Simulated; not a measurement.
# B2H2, PBE: a self-consistent calculation at fixed positions

Program: an electronic-structure code (development build), plane waves with its own PAW datasets. The cell is a known structure type with other elements put in, at an estimated volume. It was generated, and needn't be a real material.

## Input

Lengths are in Å, energies in eV and positions fractional. Keys for the starting density, mixing and convergence are left out.

```yaml
crystal:
  lattice:
    - [3.19204, 0.0, 0.0]
    - [-1.59602, 2.76439, 0.0]
    - [0.0, 0.0, 4.500527]
  atoms:
    - { symbol: B, position: [0.3333, 0.6667, 0.075] }
    - { symbol: B, position: [0.6667, 0.3333, 0.925] }
    - { symbol: H, position: [0.3333, 0.6667, 0.337963] }
    - { symbol: H, position: [0.6667, 0.3333, 0.662037] }
kpoints:
  mp_grid: { grid: [6, 6, 4], shift: [0.0, 0.0, 0.5] }
magnetization:
  spin_polarized: false
scf:
  occupations: { method: methfessel_paxton, width: 0.0314 }
  lower_state_search: "off"
hamiltonian:
  pseudopotentials: { kind: paw }
  xc: pbe
basis:
  ecutwfc: 420
```

## Result

- Free energy: -340.4328 eV per cell, -85.1082 eV per atom (its zero depends on the PAW datasets)
- Energy extrapolated to zero smearing: -340.4325 eV per cell
- Valence electrons: 8
- k-points at the start of the run: 42
- Spin: not polarised

Electrons near each atom are the smooth valence density's integral over a sphere (radii in Å: B 1.15, H 0.66). The spheres may overlap, only waves up to 11 Å⁻¹ are summed, and the values aren't ionic charges.

| Atom | Electrons |
|---|---|
| B 1 | 2.79 |
| B 2 | 2.79 |
| H 3 | 0.78 |
| H 4 | 0.78 |

Long-wave Fourier components of the smooth valence density, as its integral over the cell times exp(-iG·r), in electrons:

| h k l | d, Å | Re | Im |
|---|---|---|---|
| 0 0 1 | 4.500 | 2.72 | 0.00 |
| 1 0 0 | 2.764 | -1.79 | 0.00 |
| 0 1 0 | 2.764 | -1.79 | 0.00 |
| 1 -1 0 | 2.764 | -1.79 | 0.00 |
| 1 0 1 | 2.356 | -1.90 | 0.00 |
| 1 0 -1 | 2.356 | 1.06 | 0.00 |
| 0 1 1 | 2.356 | 1.06 | 0.00 |
| 0 1 -1 | 2.356 | -1.90 | 0.00 |
| 1 -1 1 | 2.356 | 1.06 | 0.00 |
| 1 -1 -1 | 2.356 | -1.90 | 0.00 |
| 0 0 2 | 2.250 | 0.07 | 0.00 |
| 0 1 2 | 1.745 | -0.10 | 0.00 |
| 0 1 -2 | 1.745 | 0.39 | 0.00 |
| 1 0 2 | 1.745 | 0.39 | 0.00 |

This state isn't known to be the ground state.
